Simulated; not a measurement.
# La2Bi8, a composed functional: a self-consistent calculation at fixed positions

Program: an electronic-structure code (development build), plane waves with its own PAW datasets. The cell is a known structure type with other elements put in, then strained and with its atoms displaced. It was generated, and needn't be a real material.

## Input

Lengths are in Å, energies in eV and positions fractional. Keys for the starting density, mixing and convergence are left out.

```yaml
crystal:
  lattice:
    - [3.756153, 5.943458, -0.134183]
    - [3.672613, -5.892096, -0.045056]
    - [0.173076, 0.052913, -7.186974]
  atoms:
    - { symbol: La, position: [0.688809, 0.215566, 0.741685] }
    - { symbol: La, position: [0.274516, 0.763483, 0.246474] }
    - { symbol: Bi, position: [0.14047, 0.851784, 0.749591] }
    - { symbol: Bi, position: [0.80535, 0.133729, 0.275602] }
    - { symbol: Bi, position: [0.413014, 0.627849, 0.71911] }
    - { symbol: Bi, position: [0.579444, 0.329407, 0.213962] }
    - { symbol: Bi, position: [0.225132, 0.22328, 0.020419] }
    - { symbol: Bi, position: [0.784006, 0.806942, 0.503324] }
    - { symbol: Bi, position: [0.820449, 0.813298, 0.941268] }
    - { symbol: Bi, position: [0.220272, 0.200547, 0.481159] }
kpoints:
  mp_grid: { grid: [3, 3, 3], shift: [0.5, 0.0, 0.5] }
magnetization:
  spin_polarized: false
scf:
  occupations: { method: fermi_dirac }
  lower_state_search: "off"
hamiltonian:
  pseudopotentials: { kind: paw }
  xc: { exchange: { b88: 0.73, rpbe: 0.27 }, correlation: pbe }
basis:
  ecutwfc: 420
```

## Result

- Free energy: -112001.7506 eV per cell, -11200.1751 eV per atom (its zero depends on the PAW datasets)
- Energy extrapolated to zero smearing: -112001.6254 eV per cell
- Valence electrons: 142
- k-points at the start of the run: 14
- Spin: not polarised

Electrons near each atom are the smooth valence density's integral over a sphere (radii in Å: La 1.40, Bi 1.40). The spheres may overlap, only waves up to 11 Å⁻¹ are summed, and the values aren't ionic charges.

| Atom | Electrons |
|---|---|
| La 1 | 8.16 |
| La 2 | 8.14 |
| Bi 3 | 13.16 |
| Bi 4 | 13.15 |
| Bi 5 | 12.97 |
| Bi 6 | 13.13 |
| Bi 7 | 12.98 |
| Bi 8 | 13.06 |
| Bi 9 | 13.08 |
| Bi 10 | 12.97 |

Long-wave Fourier components of the smooth valence density, as its integral over the cell times exp(-iG·r), in electrons:

| h k l | d, Å | Re | Im |
|---|---|---|---|
| 0 0 1 | 7.180 | -2.90 | 2.02 |
| 1 0 0 | 6.326 | -1.63 | -0.04 |
| 0 1 0 | 6.250 | 19.1 | -2.14 |
| 1 -1 0 | 5.917 | 27.4 | -2.66 |
| 1 0 1 | 4.865 | 11.4 | 1.95 |
| 0 1 1 | 4.793 | -30.6 | -4.46 |
| 0 1 -1 | 4.639 | 25.5 | -1.94 |
| 1 0 -1 | 4.636 | -9.51 | -4.63 |
| 1 -1 1 | 4.599 | 0.52 | -0.44 |
| 1 -1 -1 | 4.534 | -0.40 | -13.3 |
| 1 1 0 | 3.711 | 13.5 | 13.3 |
| 0 0 2 | 3.590 | -11.1 | 0.26 |
| 2 -1 0 | 3.503 | 0.51 | -6.23 |
| 1 -2 0 | 3.464 | 8.21 | -3.90 |

This state isn't known to be the ground state.
